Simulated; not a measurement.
# F12Cr2Hg2, a composed functional: a self-consistent calculation at fixed positions

Program: an electronic-structure code (development build), plane waves with its own PAW datasets. The cell is a slab in vacuum. It was generated, and needn't be a real material.

## Input

Lengths are in Å, energies in eV and positions fractional. Keys for the starting density, mixing and convergence are left out.

```yaml
crystal:
  lattice:
    - [4.946862, 0.0, 0.0]
    - [0.092028, -5.428658, 0.0]
    - [0.0, 0.0, 23.47610848]
  atoms:
    - { symbol: F, position: [0.468799, 0.728374, 0.36207023] }
    - { symbol: F, position: [0.009307, 0.279477, 0.52436087] }
    - { symbol: F, position: [0.014097, 0.584335, 0.41380811] }
    - { symbol: F, position: [0.539889, 0.131852, 0.57384689] }
    - { symbol: F, position: [0.537907, 0.421886, 0.47869119] }
    - { symbol: F, position: [0.051977, 0.995127, 0.63792977] }
    - { symbol: F, position: [0.848409, 0.043524, 0.40952497] }
    - { symbol: F, position: [0.393897, 0.630051, 0.57378619] }
    - { symbol: F, position: [0.307463, 0.161599, 0.36292942] }
    - { symbol: F, position: [0.845375, 0.76095, 0.51809432] }
    - { symbol: F, position: [0.315965, 0.885556, 0.46151932] }
    - { symbol: F, position: [0.846388, 0.442492, 0.62076902] }
    - { symbol: Cr, position: [0.170942, 0.854245, 0.39019102] }
    - { symbol: Cr, position: [0.694442, 0.428159, 0.54720767] }
    - { symbol: Hg, position: [0.647788, 0.359429, 0.38644819] }
    - { symbol: Hg, position: [0.198914, 0.932182, 0.5501939] }
kpoints:
  mp_grid: { grid: [4, 4, 1], shift: [0.0, 0.0, 0.0] }
magnetization:
  spin_polarized: false
scf:
  occupations: { method: fermi_dirac }
  lower_state_search: "off"
hamiltonian:
  pseudopotentials: { kind: paw }
  xc: { exchange: { rpbe: 0.52, pbe: 0.48 }, correlation: lda }
efield:
  axis: 3
  dipole_correction: true
  amplitude: -0.204
basis:
  ecutwfc: 420
```

## Result

- Free energy: -44460.2596 eV per cell, -2778.7662 eV per atom (its zero depends on the PAW datasets)
- Energy extrapolated to zero smearing: -44459.9147 eV per cell
- Valence electrons: 152
- k-points at the start of the run: 10
- Spin: not polarised

Electrons near each atom are the smooth valence density's integral over a sphere (radii in Å: F 0.96, Cr 1.40, Hg 1.40). The spheres may overlap, only waves up to 11 Å⁻¹ are summed, and the values aren't ionic charges.

| Atom | Electrons |
|---|---|
| F 1 | 6.77 |
| F 2 | 6.73 |
| F 3 | 6.75 |
| F 4 | 6.70 |
| F 5 | 6.75 |
| F 6 | 6.53 |
| F 7 | 6.75 |
| F 8 | 6.75 |
| F 9 | 6.75 |
| F 10 | 6.70 |
| F 11 | 6.73 |
| F 12 | 6.57 |
| Cr 13 | 14.84 |
| Cr 14 | 14.44 |
| Hg 15 | 18.56 |
| Hg 16 | 18.73 |

Long-wave Fourier components of the smooth valence density, as its integral over the cell times exp(-iG·r), in electrons:

| h k l | d, Å | Re | Im |
|---|---|---|---|
| 0 0 1 | 23.476 | -128 | -13.7 |
| 0 0 2 | 11.738 | 69.4 | 15.9 |
| 0 0 3 | 7.825 | -5.80 | -2.56 |
| 0 0 4 | 5.869 | -34.3 | -20.6 |
| 0 1 0 | 5.429 | 3.35 | -0.20 |
| 0 1 1 | 5.289 | -1.66 | 1.15 |
| 0 1 -1 | 5.289 | -2.70 | -2.58 |
| 1 0 0 | 4.946 | -1.84 | -2.97 |
| 0 1 2 | 4.927 | -1.47 | 0.31 |
| 0 1 -2 | 4.927 | 0.78 | 5.30 |
| 1 0 1 | 4.840 | -0.84 | 11.7 |
| 1 0 -1 | 4.840 | 3.14 | -7.56 |
| 0 0 5 | 4.695 | 40.0 | 41.8 |
| 1 0 2 | 4.558 | 2.03 | -10.8 |

This state isn't known to be the ground state.
